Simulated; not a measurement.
# CrO2H, PBE0: a self-consistent calculation at fixed positions

Program: an electronic-structure code (development build), plane waves with its own PAW datasets. The cell is strained, with displaced atoms. It was generated, and needn't be a real material.

## Input

Lengths are in Å, energies in eV and positions fractional. Keys for the starting density, mixing and convergence are left out.

```yaml
crystal:
  lattice:
    - [2.986707, 0.081982, -0.007233]
    - [-1.422355, 2.564684, 0.043111]
    - [-0.05822, -1.668466, 4.538944]
  atoms:
    - { symbol: Cr, position: [0.981887, 0.996868, 0.987448], spin: 3.0 }
    - { symbol: O, position: [0.614852, 0.202946, 0.794808] }
    - { symbol: O, position: [0.414416, 0.783236, 0.234675] }
    - { symbol: H, position: [0.523474, 0.987439, 0.47179] }
kpoints:
  mp_grid: { grid: [4, 4, 2], shift: [0, 0, 0] }
magnetization:
  spin_polarized: true
scf:
  occupations: { method: fermi_dirac }
hamiltonian:
  pseudopotentials: { kind: paw }
  xc: pbe0
basis:
  ecutwfc: 420
```

## Result

The hybrid ran on the mesh above. Its free energy and density were then corrected to a 7×7×4 mesh, by adding the change that a PBE run showed between the two meshes.

- Free energy: -4529.5602 eV per cell, -1132.3901 eV per atom (its zero depends on the PAW datasets)
- Valence electrons: 27
- k-points at the start of the run: 20
- Spin: collinear
- Total spin moment of the cell: about 3.0 μB

Electrons near each atom are the smooth valence density's integral over a sphere (radii in Å: Cr 1.40, O 0.95, H 0.66). The spheres may overlap, only waves up to 11 Å⁻¹ are summed, and the values aren't ionic charges. The spin moments are the program's own, from other spheres that don't overlap.

| Atom | Electrons | Spin moment, μB |
|---|---|---|
| Cr 1 | 14.09 | 2.33 |
| O 2 | 5.85 | 0.01 |
| O 3 | 5.86 | 0.00 |
| H 4 | 0.81 | 0.01 |

Long-wave Fourier components of the smooth valence density, as the integral over the cell of the density times exp(-iG·r), in electrons:

| h k l | d, Å | Re | Im |
|---|---|---|---|
| 0 0 1 | 4.564 | 12.6 | 0.57 |
| 1 0 0 | 2.608 | 1.34 | 1.65 |
| 0 1 -1 | 2.542 | 0.66 | -1.45 |
| 1 -1 0 | 2.496 | 1.68 | 1.66 |
| 1 0 -1 | 2.464 | 11.7 | 0.18 |
| 0 1 0 | 2.457 | 10.4 | 0.26 |
| 1 -1 1 | 2.357 | 11.5 | 0.47 |
| 0 0 2 | 2.282 | 1.20 | 2.55 |
| 1 0 1 | 2.107 | 2.49 | 2.27 |
| 1 -1 -1 | 2.054 | 2.26 | 0.19 |
| 0 1 -2 | 2.042 | 3.42 | -1.87 |
| 0 1 1 | 1.915 | 11.7 | 0.25 |
| 1 0 -2 | 1.895 | 11.5 | 0.37 |
| 1 -1 2 | 1.840 | 10.4 | -0.18 |

This state isn't known to be the ground state. The atoms' spin moments are those before the correction to the finer mesh. A hybrid can settle in a wrong state on a partly filled d or f shell, so these values are doubtful.
